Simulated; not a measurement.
# Cu2Cl8Mn4, a composed functional: a self-consistent calculation at fixed positions

Program: an electronic-structure code (development build), plane waves with its own PAW datasets. The cell is a known structure type with other elements put in, at an estimated volume. It was generated, and needn't be a real material.

## Input

Lengths are in Å, energies in eV and positions fractional. Keys for the starting density, mixing and convergence are left out.

```yaml
crystal:
  lattice:
    - [0.0, 5.2787841, 5.2787841]
    - [5.2787841, 0.0, 5.2787841]
    - [5.2787841, 5.2787841, 0.0]
  atoms:
    - { symbol: Cu, position: [0.0, 0.0, 0.0] }
    - { symbol: Cu, position: [0.25, 0.25, 0.25] }
    - { symbol: Cl, position: [0.382, 0.382, 0.382] }
    - { symbol: Cl, position: [0.396, 0.868, 0.868] }
    - { symbol: Cl, position: [0.382, 0.382, 0.854] }
    - { symbol: Cl, position: [0.868, 0.396, 0.868] }
    - { symbol: Cl, position: [0.854, 0.382, 0.382] }
    - { symbol: Cl, position: [0.868, 0.868, 0.868] }
    - { symbol: Cl, position: [0.382, 0.854, 0.382] }
    - { symbol: Cl, position: [0.868, 0.868, 0.396] }
    - { symbol: Mn, position: [0.625, 0.625, 0.625] }
    - { symbol: Mn, position: [0.125, 0.625, 0.625] }
    - { symbol: Mn, position: [0.625, 0.625, 0.125] }
    - { symbol: Mn, position: [0.625, 0.125, 0.625] }
kpoints:
  mp_grid: { grid: [3, 3, 3], shift: [0.0, 0.0, 0.0] }
magnetization:
  spin_polarized: false
scf:
  occupations: { method: fermi_dirac }
  lower_state_search: "off"
hamiltonian:
  pseudopotentials: { kind: paw }
  xc: { exchange: { b88: 0.57, rpw86: 0.43 }, correlation: lda }
basis:
  ecutwfc: 420
```

## Result

- Free energy: -37962.5526 eV per cell, -2711.6109 eV per atom (its zero depends on the PAW datasets)
- Energy extrapolated to zero smearing: -37962.2593 eV per cell
- Valence electrons: 154
- k-points at the start of the run: 4
- Spin: not polarised

Electrons near each atom are the smooth valence density's integral over a sphere (radii in Å: Cu 1.40, Cl 1.28, Mn 1.40). The spheres may overlap, only waves up to 11 Å⁻¹ are summed, and the values aren't ionic charges.

| Atom | Electrons |
|---|---|
| Cu 1 | 18.29 |
| Cu 2 | 18.29 |
| Cl 3 | 6.27 |
| Cl 4 | 6.27 |
| Cl 5 | 6.27 |
| Cl 6 | 6.27 |
| Cl 7 | 6.27 |
| Cl 8 | 6.27 |
| Cl 9 | 6.27 |
| Cl 10 | 6.27 |
| Mn 11 | 14.06 |
| Mn 12 | 14.06 |
| Mn 13 | 14.06 |
| Mn 14 | 14.06 |

Long-wave Fourier components of the smooth valence density, as its integral over the cell times exp(-iG·r), in electrons:

| h k l | d, Å | Re | Im |
|---|---|---|---|
| 0 0 1 | 6.095 | -3.67 | 3.67 |
| 0 1 0 | 6.095 | -3.67 | 3.67 |
| 1 0 0 | 6.095 | -3.67 | 3.67 |
| 1 1 1 | 6.095 | -3.67 | -3.67 |
| 0 1 -1 | 3.733 | 31.9 | 0.00 |
| 1 0 -1 | 3.733 | 31.9 | 0.00 |
| 1 1 2 | 3.733 | 31.9 | 0.00 |
| 1 2 1 | 3.733 | 31.9 | 0.00 |
| 1 -1 0 | 3.733 | 31.9 | 0.00 |
| 2 1 1 | 3.733 | 31.9 | 0.00 |
| 0 1 2 | 3.183 | 29.7 | 29.7 |
| 0 2 1 | 3.183 | 29.7 | 29.7 |
| 1 0 2 | 3.183 | 29.7 | 29.7 |
| 1 1 -1 | 3.183 | 29.7 | -29.7 |

This state isn't known to be the ground state.
